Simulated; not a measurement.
# Al16N15, r2SCAN: a self-consistent calculation at fixed positions

Program: an electronic-structure code (development build), plane waves with its own PAW datasets. The cell is a crystal's, with a point defect. It was generated, and needn't be a real material.

## Input

Lengths are in Å, energies in eV and positions fractional. Keys for the starting density, mixing and convergence are left out.

```yaml
crystal:
  lattice:
    - [-4.37294683, 4.37294683, 4.37294683]
    - [4.37294683, -4.37294683, 4.37294683]
    - [4.37294683, 4.37294683, -4.37294683]
  atoms:
    - { symbol: Al, position: [0.0, 0.0, 0.01406135], spin: 0.25 }
    - { symbol: Al, position: [0.0, 0.26406135, 0.75], spin: 0.25 }
    - { symbol: Al, position: [0.0, 0.5, 0.5] }
    - { symbol: Al, position: [0.0, 0.75, 0.25] }
    - { symbol: Al, position: [0.26406135, 0.0, 0.75], spin: 0.25 }
    - { symbol: Al, position: [0.25, 0.25, 0.5] }
    - { symbol: Al, position: [0.25, 0.5, 0.25] }
    - { symbol: Al, position: [0.25, 0.75, 0.0] }
    - { symbol: Al, position: [0.5, 0.0, 0.5] }
    - { symbol: Al, position: [0.5, 0.25, 0.25] }
    - { symbol: Al, position: [0.5, 0.5, 0.0] }
    - { symbol: Al, position: [0.5, 0.75, 0.75] }
    - { symbol: Al, position: [0.75, 0.0, 0.25] }
    - { symbol: Al, position: [0.75, 0.25, 0.0] }
    - { symbol: Al, position: [0.75, 0.5, 0.75] }
    - { symbol: Al, position: [0.73593865, 0.73593865, 0.48593865], spin: 0.25 }
    - { symbol: "N", position: [0.25, 0.25, 0.25] }
    - { symbol: "N", position: [0.25, 0.5, 0.0] }
    - { symbol: "N", position: [0.25, 0.75, 0.75] }
    - { symbol: "N", position: [0.25, 0.0, 0.5] }
    - { symbol: "N", position: [0.5, 0.25, 0.0] }
    - { symbol: "N", position: [0.5, 0.5, 0.75] }
    - { symbol: "N", position: [0.5, 0.75, 0.5] }
    - { symbol: "N", position: [0.5, 0.0, 0.25] }
    - { symbol: "N", position: [0.75, 0.25, 0.75] }
    - { symbol: "N", position: [0.75, 0.5, 0.5] }
    - { symbol: "N", position: [0.75, 0.75, 0.25] }
    - { symbol: "N", position: [0.75, 0.0, 0.0] }
    - { symbol: "N", position: [0.0, 0.25, 0.5] }
    - { symbol: "N", position: [0.0, 0.5, 0.25] }
    - { symbol: "N", position: [0.0, 0.75, 0.0] }
kpoints:
  mp_grid: { grid: [3, 3, 3], shift: [0.5, 0.5, 0.5] }
magnetization:
  spin_polarized: true
scf:
  occupations: { method: fermi_dirac }
hamiltonian:
  pseudopotentials: { kind: paw }
  xc: r2scan
basis:
  ecutwfc: 500
total_charge: 2
```

## Result

- Free energy: -14481.6736 eV per cell, -467.1508 eV per atom (its zero depends on the PAW datasets)
- Energy extrapolated to zero smearing: -14481.6714 eV per cell
- Valence electrons: 121
- k-points at the start of the run: 4
- Spin: collinear
- Total spin moment of the cell: about 1.0 μB

Electrons near each atom are the smooth valence density's integral over a sphere (radii in Å: Al 1.40, N 1.02). The spheres may overlap, only waves up to 11 Å⁻¹ are summed, and the values aren't ionic charges. The spin moments are the program's own, from other spheres that don't overlap.

| Atom | Electrons | Spin moment, μB |
|---|---|---|
| Al 1 | 3.10 | 0.01 |
| Al 2 | 3.10 | 0.01 |
| Al 3 | 3.38 | 0.00 |
| Al 4 | 3.38 | 0.00 |
| Al 5 | 3.10 | 0.01 |
| Al 6 | 3.38 | 0.00 |
| Al 7 | 3.38 | 0.00 |
| Al 8 | 3.38 | 0.00 |
| Al 9 | 3.38 | 0.00 |
| Al 10 | 3.38 | 0.00 |
| Al 11 | 3.38 | 0.00 |
| Al 12 | 3.38 | 0.00 |
| Al 13 | 3.38 | 0.00 |
| Al 14 | 3.38 | 0.00 |
| Al 15 | 3.38 | 0.00 |
| Al 16 | 3.10 | 0.01 |
| N 17 | 5.18 | 0.02 |
| N 18 | 5.18 | 0.02 |
| N 19 | 5.18 | 0.02 |
| N 20 | 5.18 | 0.02 |
| N 21 | 5.18 | 0.02 |
| N 22 | 5.18 | 0.01 |
| N 23 | 5.18 | 0.02 |
| N 24 | 5.18 | 0.01 |
| N 25 | 5.18 | 0.02 |
| N 26 | 5.18 | 0.02 |
| N 27 | 5.18 | 0.02 |
| N 28 | 5.18 | 0.02 |
| N 29 | 5.18 | 0.02 |
| N 30 | 5.18 | 0.01 |
| N 31 | 5.18 | 0.02 |

Long-wave Fourier components of the smooth valence density, as its integral over the cell times exp(-iG·r), in electrons:

| h k l | d, Å | Re | Im |
|---|---|---|---|
| 0 0 1 | 6.184 | 0.00 | -5.21 |
| 0 1 0 | 6.184 | -5.21 | 0.00 |
| 0 1 -1 | 6.184 | 0.00 | 5.21 |
| 1 0 0 | 6.184 | -5.21 | 0.00 |
| 1 0 -1 | 6.184 | 0.00 | 5.21 |
| 1 -1 0 | 6.184 | -5.21 | 0.00 |
| 1 1 -1 | 4.373 | 0.00 | 4.87 |
| 1 -1 1 | 4.373 | 0.00 | -4.87 |
| 1 -1 -1 | 4.373 | 0.00 | 4.87 |
| 0 2 -1 | 3.571 | 0.11 | 4.33 |
| 1 1 0 | 3.571 | -4.33 | -0.11 |
| 1 1 -2 | 3.571 | 4.33 | 0.11 |
| 2 0 -1 | 3.571 | 0.11 | 4.33 |
| 0 1 1 | 3.571 | 0.11 | -4.33 |

This state isn't known to be the ground state.
